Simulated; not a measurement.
# Mg6Ru6O18B6, r2SCAN: a self-consistent calculation at fixed positions

Program: an electronic-structure code (development build), plane waves with its own PAW datasets. The cell is a slab in vacuum. It was generated, and needn't be a real material.

## Input

Lengths are in Å, energies in eV and positions fractional. Keys for the starting density, mixing and convergence are left out.

```yaml
crystal:
  lattice:
    - [4.910689, 0.0, 0.0]
    - [0.45923, 5.352595, 0.0]
    - [0.0, 0.0, 28.33318151]
  atoms:
    - { symbol: Mg, position: [0.240549, 0.061579, 0.35329331] }
    - { symbol: Mg, position: [0.72389, 0.178356, 0.50231769] }
    - { symbol: Mg, position: [0.176584, 0.328662, 0.64771066] }
    - { symbol: Mg, position: [0.237363, 0.553372, 0.3531076] }
    - { symbol: Mg, position: [0.718767, 0.670685, 0.50221178] }
    - { symbol: Mg, position: [0.201695, 0.81409, 0.65104683] }
    - { symbol: Ru, position: [0.741584, 0.855777, 0.40241824] }
    - { symbol: Ru, position: [0.203255, 0.984997, 0.5522841] }
    - { symbol: Ru, position: [0.671383, 0.10052, 0.69916635] }
    - { symbol: Ru, position: [0.743212, 0.259736, 0.3047741] }
    - { symbol: Ru, position: [0.24244, 0.384866, 0.45368749] }
    - { symbol: Ru, position: [0.723918, 0.525263, 0.60122333] }
    - { symbol: O, position: [0.962878, 0.84345, 0.32661627] }
    - { symbol: O, position: [0.439536, 0.956286, 0.4741833] }
    - { symbol: O, position: [0.913164, 0.074763, 0.62371619] }
    - { symbol: O, position: [0.253293, 0.818945, 0.40835864] }
    - { symbol: O, position: [0.714131, 0.943719, 0.55237986] }
    - { symbol: O, position: [0.183736, 0.035742, 0.69999839] }
    - { symbol: O, position: [0.51578, 0.29666, 0.38634745] }
    - { symbol: O, position: [0.970585, 0.401371, 0.52569121] }
    - { symbol: O, position: [0.4374, 0.51952, 0.67633254] }
    - { symbol: O, position: [0.246266, 0.306413, 0.30000161] }
    - { symbol: O, position: [0.732871, 0.432082, 0.44993276] }
    - { symbol: O, position: [0.206313, 0.534602, 0.59510665] }
    - { symbol: O, position: [0.517923, 0.786478, 0.33065609] }
    - { symbol: O, position: [0.972417, 0.918103, 0.47449885] }
    - { symbol: O, position: [0.45982, 0.023214, 0.62397879] }
    - { symbol: O, position: [0.969394, 0.311801, 0.38059131] }
    - { symbol: O, position: [0.448466, 0.463887, 0.52740681] }
    - { symbol: O, position: [0.900496, 0.58608, 0.675087] }
    - { symbol: B, position: [0.744468, 0.764332, 0.30642514] }
    - { symbol: B, position: [0.228064, 0.895923, 0.45504619] }
    - { symbol: B, position: [0.679297, 0.009461, 0.6020902] }
    - { symbol: B, position: [0.724502, 0.349828, 0.40023838] }
    - { symbol: B, position: [0.206142, 0.462278, 0.5498946] }
    - { symbol: B, position: [0.684798, 0.591288, 0.69853596] }
kpoints:
  mp_grid: { grid: [4, 4, 1], shift: [0.0, 0.0, 0.0] }
magnetization:
  spin_polarized: false
scf:
  occupations: { method: fermi_dirac }
  lower_state_search: "off"
hamiltonian:
  pseudopotentials: { kind: paw }
  xc: r2scan
efield:
  axis: 3
  dipole_correction: true
basis:
  ecutwfc: 500
```

## Result

- Free energy: -58068.2141 eV per cell, -1613.0059 eV per atom (its zero depends on the PAW datasets)
- Energy extrapolated to zero smearing: -58067.6990 eV per cell
- Valence electrons: 282
- k-points at the start of the run: 10
- Spin: not polarised

Electrons near each atom are the smooth valence density's integral over a sphere (radii in Å: Mg 1.40, Ru 1.40, O 0.95, B 1.15). The spheres may overlap, only waves up to 11 Å⁻¹ are summed, and the values aren't ionic charges.

| Atom | Electrons |
|---|---|
| Mg 1 | 10.06 |
| Mg 2 | 10.46 |
| Mg 3 | 10.26 |
| Mg 4 | 9.78 |
| Mg 5 | 10.23 |
| Mg 6 | 10.32 |
| Ru 7 | 14.81 |
| Ru 8 | 14.85 |
| Ru 9 | 14.57 |
| Ru 10 | 14.60 |
| Ru 11 | 14.83 |
| Ru 12 | 14.86 |
| O 13 | 5.96 |
| O 14 | 6.06 |
| O 15 | 5.91 |
| O 16 | 5.92 |
| O 17 | 5.89 |
| O 18 | 5.62 |
| O 19 | 6.16 |
| O 20 | 5.96 |
| O 21 | 5.88 |
| O 22 | 5.60 |
| O 23 | 5.88 |
| O 24 | 5.98 |
| O 25 | 5.98 |
| O 26 | 5.97 |
| O 27 | 6.07 |
| O 28 | 5.98 |
| O 29 | 5.98 |
| O 30 | 6.02 |
| B 31 | 4.83 |
| B 32 | 6.08 |
| B 33 | 5.79 |
| B 34 | 6.44 |
| B 35 | 5.56 |
| B 36 | 4.56 |

Long-wave Fourier components of the smooth valence density, as its integral over the cell times exp(-iG·r), in electrons:

| h k l | d, Å | Re | Im |
|---|---|---|---|
| 0 0 1 | 28.333 | -199 | 2.43 |
| 0 0 2 | 14.167 | 35.6 | -1.04 |
| 0 0 3 | 9.444 | 58.4 | -2.11 |
| 0 0 4 | 7.083 | -33.5 | 2.48 |
| 0 0 5 | 5.667 | -28.6 | 0.09 |
| 0 1 0 | 5.353 | 7.52 | -15.2 |
| 0 1 1 | 5.260 | -6.30 | 8.96 |
| 0 1 -1 | 5.260 | 1.99 | 1.26 |
| 0 1 2 | 5.007 | -3.76 | 10.9 |
| 0 1 -2 | 5.007 | -7.99 | 8.39 |
| 1 0 0 | 4.893 | -0.85 | 6.05 |
| 1 0 1 | 4.821 | 0.55 | -2.71 |
| 1 0 -1 | 4.821 | -1.25 | -1.89 |
| 0 0 6 | 4.722 | 40.4 | -1.63 |

This state isn't known to be the ground state.
